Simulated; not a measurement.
# Mg2Cl4O3H8, a composed functional: a self-consistent calculation at fixed positions

Program: an electronic-structure code (development build), plane waves with its own PAW datasets. The cell is a crystal's, with a point defect. It was generated, and needn't be a real material.

## Input

Lengths are in Å, energies in eV and positions fractional. Keys for the starting density, mixing and convergence are left out.

```yaml
crystal:
  lattice:
    - [3.720923, 4.286954, 0.0188]
    - [3.180995, -4.276091, 3.614973]
    - [4.239697, -4.279489, -3.588635]
  atoms:
    - { symbol: Mg, position: [0.995116, 0.993988, 0.000855] }
    - { symbol: Mg, position: [0.999109, 0.501722, 0.501078] }
    - { symbol: Cl, position: [0.227581, 0.901523, 0.334323] }
    - { symbol: Cl, position: [0.233861, 0.388106, 0.841] }
    - { symbol: Cl, position: [0.762397, 0.598346, 0.161835] }
    - { symbol: Cl, position: [0.761434, 0.103593, 0.658785] }
    - { symbol: O, position: [0.228038, 0.887836, 0.879455] }
    - { symbol: O, position: [0.236023, 0.386171, 0.386555] }
    - { symbol: O, position: [0.768425, 0.120312, 0.121119] }
    - { symbol: H, position: [0.407119, 0.909542, 0.892664] }
    - { symbol: H, position: [0.413458, 0.411468, 0.394506] }
    - { symbol: H, position: [0.200745, 0.786588, 0.805633] }
    - { symbol: H, position: [0.200253, 0.288011, 0.306012] }
    - { symbol: H, position: [0.587964, 0.595613, 0.60653] }
    - { symbol: H, position: [0.594776, 0.092836, 0.105065] }
    - { symbol: H, position: [0.80548, 0.715135, 0.692389] }
    - { symbol: H, position: [0.800313, 0.215689, 0.199459] }
kpoints:
  mp_grid: { grid: [3, 3, 3], shift: [0.5, 0.0, 0.5] }
magnetization:
  spin_polarized: false
scf:
  occupations: { method: fermi_dirac }
  lower_state_search: "off"
hamiltonian:
  pseudopotentials: { kind: paw }
  xc: { exchange: r2scan, correlation: pbesol }
total_charge: -2
basis:
  ecutwfc: 500
```

## Result

- Free energy: -10042.9908 eV per cell, -590.7642 eV per atom (its zero depends on the PAW datasets)
- Energy extrapolated to zero smearing: -10042.9667 eV per cell
- Valence electrons: 76
- k-points at the start of the run: 14
- Spin: not polarised

Electrons near each atom are the smooth valence density's integral over a sphere (radii in Å: Mg 1.40, Cl 1.28, O 0.95, H 0.66). The spheres may overlap, only waves up to 11 Å⁻¹ are summed, and the values aren't ionic charges.

| Atom | Electrons |
|---|---|
| Mg 1 | 9.39 |
| Mg 2 | 9.07 |
| Cl 3 | 6.35 |
| Cl 4 | 6.35 |
| Cl 5 | 6.35 |
| Cl 6 | 6.34 |
| O 7 | 6.06 |
| O 8 | 6.05 |
| O 9 | 6.08 |
| H 10 | 0.96 |
| H 11 | 0.98 |
| H 12 | 1.02 |
| H 13 | 0.98 |
| H 14 | 0.59 |
| H 15 | 1.02 |
| H 16 | 0.58 |
| H 17 | 1.04 |

Long-wave Fourier components of the smooth valence density, as its integral over the cell times exp(-iG·r), in electrons:

| h k l | d, Å | Re | Im |
|---|---|---|---|
| 0 0 1 | 6.374 | 3.66 | -3.37 |
| 0 1 0 | 5.776 | 3.90 | -3.52 |
| 1 0 0 | 5.588 | 19.7 | -4.76 |
| 0 1 1 | 5.574 | 19.4 | 5.20 |
| 1 -1 0 | 4.391 | -1.82 | 3.21 |
| 1 -1 -1 | 4.282 | 15.9 | -1.78 |
| 1 0 1 | 4.218 | 4.24 | 3.20 |
| 1 0 -1 | 4.186 | -2.43 | 3.94 |
| 1 1 0 | 3.724 | 3.85 | 3.49 |
| 1 1 1 | 3.679 | 13.8 | -0.84 |
| 0 1 -1 | 3.604 | 18.5 | -0.13 |
| 0 1 2 | 3.458 | -3.21 | -3.58 |
| 0 0 2 | 3.187 | 7.56 | 3.91 |
| 1 -1 1 | 3.187 | 8.02 | -4.38 |

This state isn't known to be the ground state.
